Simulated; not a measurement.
# Ru2Sb2S4Br2, r2SCAN: a self-consistent calculation at fixed positions

Program: an electronic-structure code (development build), plane waves with its own PAW datasets. The cell is a known structure type with other elements put in, at an estimated volume. It was generated, and needn't be a real material.

## Input

Lengths are in Å, energies in eV and positions fractional. Keys for the starting density, mixing and convergence are left out.

```yaml
crystal:
  lattice:
    - [0.0, 3.903801, 0.0]
    - [6.42152, -1.951901, 0.0]
    - [0.169578, 0.0, -9.715193]
  atoms:
    - { symbol: Ru, position: [0.0, 0.0, 0.5] }
    - { symbol: Sb, position: [0.291, 0.582, 0.8094] }
    - { symbol: Sb, position: [0.709, 0.418, 0.1906] }
    - { symbol: S, position: [0.924, 0.848, 0.757] }
    - { symbol: S, position: [0.076, 0.152, 0.243] }
    - { symbol: Br, position: [0.366, 0.732, 0.4299] }
    - { symbol: Br, position: [0.634, 0.268, 0.5701] }
    - { symbol: S, position: [0.36, 0.72, 0.04884] }
    - { symbol: S, position: [0.64, 0.28, 0.95116] }
    - { symbol: Ru, position: [0.0, 0.0, 0.0] }
kpoints:
  mp_grid: { grid: [5, 3, 2], shift: [0.0, 0.0, 0.0] }
magnetization:
  spin_polarized: false
scf:
  occupations: { method: cold, width: 0.2305 }
  lower_state_search: "off"
hamiltonian:
  pseudopotentials: { kind: paw }
  xc: r2scan
basis:
  ecutwfc: 500
```

## Result

- Free energy: -33990.3716 eV per cell, -3399.0372 eV per atom (its zero depends on the PAW datasets)
- Energy extrapolated to zero smearing: -33990.3716 eV per cell
- Valence electrons: 100
- k-points at the start of the run: 16
- Spin: not polarised

Electrons near each atom are the smooth valence density's integral over a sphere (radii in Å: Ru 1.40, Sb 1.40, S 1.32, Br 1.40). The spheres may overlap, only waves up to 11 Å⁻¹ are summed, and the values aren't ionic charges.

| Atom | Electrons |
|---|---|
| Ru 1 | 14.69 |
| Sb 2 | 12.89 |
| Sb 3 | 12.89 |
| S 4 | 5.26 |
| S 5 | 5.26 |
| Br 6 | 6.06 |
| Br 7 | 6.06 |
| S 8 | 5.26 |
| S 9 | 5.26 |
| Ru 10 | 14.74 |

Long-wave Fourier components of the smooth valence density, as its integral over the cell times exp(-iG·r), in electrons:

| h k l | d, Å | Re | Im |
|---|---|---|---|
| 0 0 1 | 9.715 | 9.57 | 0.00 |
| 0 1 0 | 6.420 | 8.43 | 0.00 |
| 0 1 1 | 5.400 | -19.4 | 0.00 |
| 0 1 -1 | 5.314 | 3.36 | 0.00 |
| 0 0 2 | 4.858 | 13.6 | 0.00 |
| 0 1 2 | 3.907 | 21.0 | 0.00 |
| 0 1 -2 | 3.842 | 40.2 | 0.00 |
| 1 0 0 | 3.735 | 14.0 | 0.00 |
| 1 -1 0 | 3.735 | 14.0 | 0.00 |
| 1 -1 -1 | 3.492 | 9.83 | 0.00 |
| 1 0 1 | 3.492 | 9.83 | 0.00 |
| 1 0 -1 | 3.480 | -12.0 | 0.00 |
| 1 -1 1 | 3.480 | -12.0 | 0.00 |
| 0 0 3 | 3.238 | -15.5 | 0.00 |

This state isn't known to be the ground state.
